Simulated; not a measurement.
# RbNbO3, r2SCAN with spin-orbit coupling: a self-consistent calculation at fixed positions

Program: an electronic-structure code (development build), plane waves with its own PAW datasets. The cell is strained, with displaced atoms. It was generated, and needn't be a real material.

## Input

Lengths are in Å, energies in eV and positions fractional. Keys for the starting density, mixing and convergence are left out.

```yaml
crystal:
  lattice:
    - [-3.894551, 0.017905, 0.033805]
    - [-0.011772, -2.832153, 2.865747]
    - [-0.03789, 2.839074, 2.872619]
  atoms:
    - { symbol: Rb, position: [0.994016, 0.010974, 0.995023] }
    - { symbol: Nb, position: [0.507466, 0.537947, 0.525978], spin: 1, spin_axis: [-0.00938, 0.70291, 0.71122] }
    - { symbol: O, position: [0.009506, 0.452995, 0.459908] }
    - { symbol: O, position: [0.494376, 0.969764, 0.499826] }
    - { symbol: O, position: [0.498418, 0.494437, 0.96783] }
kpoints:
  mp_grid: { grid: [5, 5, 5], shift: [0.0, 0.0, 0.0] }
magnetization:
  noncollinear: true
  spin_orbit: true
scf:
  occupations: { method: methfessel_paxton, width: 0.0189 }
hamiltonian:
  pseudopotentials: { kind: paw_fr }
  xc: r2scan
basis:
  ecutwfc: 500
```

## Result

- Free energy: -9543.0902 eV per cell, -1908.6180 eV per atom (its zero depends on the PAW datasets)
- Energy extrapolated to zero smearing: -9543.0902 eV per cell
- Valence electrons: 40
- k-points at the start of the run: 125
- Spin: spinor wavefunctions, with every site's spin moment under 0.01 μB

Electrons near each atom are the smooth valence density's integral over a sphere (radii in Å: Rb 1.40, Nb 1.40, O 0.95). The spheres may overlap, only waves up to 11 Å⁻¹ are summed, and the values aren't ionic charges.

| Atom | Electrons |
|---|---|
| Rb 1 | 7.62 |
| Nb 2 | 12.55 |
| O 3 | 5.81 |
| O 4 | 5.89 |
| O 5 | 5.85 |

Long-wave Fourier components of the smooth valence density, as the integral over the cell of the density times exp(-iG·r), in electrons:

| h k l | d, Å | Re | Im |
|---|---|---|---|
| 0 0 1 | 4.038 | -7.88 | 1.35 |
| 0 1 0 | 4.029 | -7.70 | 0.94 |
| 1 0 0 | 3.894 | -7.88 | 0.05 |
| 0 1 1 | 2.869 | 4.91 | -2.28 |
| 0 1 -1 | 2.836 | 5.83 | -0.76 |
| 1 0 1 | 2.830 | 5.71 | -2.68 |
| 1 1 0 | 2.808 | 5.60 | -3.70 |
| 1 -1 0 | 2.792 | 5.76 | 3.69 |
| 1 0 -1 | 2.777 | 5.76 | 3.08 |
| 1 1 1 | 2.329 | 8.81 | 5.65 |
| 1 -1 1 | 2.302 | 8.69 | -0.07 |
| 1 -1 -1 | 2.291 | 8.28 | -4.98 |
| 1 1 -1 | 2.282 | 8.62 | 0.59 |
| 0 0 2 | 2.019 | 14.2 | 1.69 |

This state isn't known to be the ground state.
